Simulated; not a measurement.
# Sc, a composed functional: a self-consistent calculation at fixed positions

Program: an electronic-structure code (development build), plane waves with its own PAW datasets. The cell is a known structure type with other elements put in, at an estimated volume. It was generated, and needn't be a real material.

## Input

Lengths are in Å, energies in eV and positions fractional. Keys for the starting density, mixing and convergence are left out.

```yaml
crystal:
  lattice:
    - [0.0, 2.172434, 2.172434]
    - [2.172434, 0.0, 2.172434]
    - [2.172434, 2.172434, 0.0]
  atoms:
    - { symbol: Sc, position: [0.0, 0.0, 0.0] }
kpoints:
  mp_grid: { grid: [7, 7, 7], shift: [0.0, 0.0, 0.0] }
magnetization:
  spin_polarized: false
scf:
  occupations: { method: cold, width: 0.0394 }
  lower_state_search: "off"
hamiltonian:
  pseudopotentials: { kind: paw }
  xc: { exchange: r2scan, correlation: pbesol }
basis:
  ecutwfc: 500
```

## Result

- Free energy: -2143.6915 eV per cell, -2143.6915 eV per atom (its zero depends on the PAW datasets)
- Energy extrapolated to zero smearing: -2143.6915 eV per cell
- Valence electrons: 11
- k-points at the start of the run: 20
- Spin: not polarised

Electrons near each atom are the smooth valence density's integral over a sphere (radii in Å: Sc 1.40). The spheres may overlap, only waves up to 11 Å⁻¹ are summed, and the values aren't ionic charges.

| Atom | Electrons |
|---|---|
| Sc 1 | 9.69 |

Long-wave Fourier components of the smooth valence density, as its integral over the cell times exp(-iG·r), in electrons:

| h k l | d, Å | Re | Im |
|---|---|---|---|
| 0 0 1 | 2.509 | 5.29 | 0.00 |
| 0 1 0 | 2.509 | 5.29 | 0.00 |
| 1 0 0 | 2.509 | 5.29 | 0.00 |
| 1 1 1 | 2.509 | 5.29 | 0.00 |
| 0 1 1 | 2.172 | 4.58 | 0.00 |
| 1 0 1 | 2.172 | 4.58 | 0.00 |
| 1 1 0 | 2.172 | 4.58 | 0.00 |
| 0 1 -1 | 1.536 | 2.58 | 0.00 |
| 1 0 -1 | 1.536 | 2.58 | 0.00 |
| 1 1 2 | 1.536 | 2.58 | 0.00 |
| 1 -1 0 | 1.536 | 2.58 | 0.00 |
| 1 2 1 | 1.536 | 2.58 | 0.00 |
| 2 1 1 | 1.536 | 2.58 | 0.00 |
| 0 1 2 | 1.310 | 1.60 | 0.00 |

This state isn't known to be the ground state.
